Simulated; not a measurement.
# Tl3Tm, a composed functional: a self-consistent calculation at fixed positions

Program: an electronic-structure code (development build), plane waves with its own PAW datasets. The cell is a known structure type with other elements put in, at an estimated volume. It was generated, and needn't be a real material.

## Input

Lengths are in Å, energies in eV and positions fractional. Keys for the starting density, mixing and convergence are left out.

```yaml
crystal:
  lattice:
    - [4.629742, 0.0, 0.0]
    - [0.0, 4.629742, 0.0]
    - [0.0, 0.0, 4.629742]
  atoms:
    - { symbol: Tl, position: [0.0, 0.5, 0.5] }
    - { symbol: Tl, position: [0.5, 0.0, 0.5] }
    - { symbol: Tl, position: [0.5, 0.5, 0.0] }
    - { symbol: Tm, position: [0.0, 0.0, 0.0], spin: 2.0 }
kpoints:
  mp_grid: { grid: [2, 2, 2], shift: [0, 0, 0] }
magnetization:
  spin_polarized: true
scf:
  occupations: { method: fermi_dirac }
hamiltonian:
  pseudopotentials: { kind: paw }
  xc:
    exchange: pbe
    correlation: pbe
    exx: [{ coeff: 0.217, omega: 0.627 }, { coeff: 0.094 }]
basis:
  ecutwfc: 420
```

## Result

The hybrid ran on the mesh above. Its free energy and density were then corrected to a 4×4×4 mesh, by adding the change that a PBE run showed between the two meshes.

- Free energy: -47248.6616 eV per cell, -11812.1654 eV per atom (its zero depends on the PAW datasets)
- Valence electrons: 62
- Spin: collinear
- Total spin moment of the cell: about 2.3 μB

Electrons near each atom are the smooth valence density's integral over a sphere (radii in Å: Tl 1.40, Tm 1.40). The spheres may overlap, only waves up to 11 Å⁻¹ are summed, and the values aren't ionic charges. The spin moments are the program's own, from other spheres that don't overlap.

| Atom | Electrons | Spin moment, μB |
|---|---|---|
| Tl 1 | 11.37 | 0.06 |
| Tl 2 | 11.36 | 0.06 |
| Tl 3 | 11.36 | 0.06 |
| Tm 4 | 20.75 | 1.76 |

Long-wave Fourier components of the smooth valence density, as its integral over the cell times exp(-iG·r), in electrons:

| h k l | d, Å | Re | Im |
|---|---|---|---|
| 0 0 1 | 4.630 | 9.30 | 0.00 |
| 0 1 0 | 4.630 | 9.29 | 0.00 |
| 1 0 0 | 4.630 | 9.30 | 0.00 |
| 0 1 1 | 3.274 | 8.80 | 0.00 |
| 0 1 -1 | 3.274 | 8.80 | 0.00 |
| 1 0 1 | 3.274 | 8.80 | 0.00 |
| 1 0 -1 | 3.274 | 8.80 | 0.00 |
| 1 1 0 | 3.274 | 8.80 | 0.00 |
| 1 -1 0 | 3.274 | 8.80 | 0.00 |
| 1 1 1 | 2.673 | 32.6 | 0.00 |
| 1 1 -1 | 2.673 | 32.6 | 0.00 |
| 1 -1 1 | 2.673 | 32.6 | 0.00 |
| 1 -1 -1 | 2.673 | 32.6 | 0.00 |
| 0 0 2 | 2.315 | 27.8 | 0.00 |

This state isn't known to be the ground state. An open f shell has many self-consistent states, and a run often ends in a higher one.
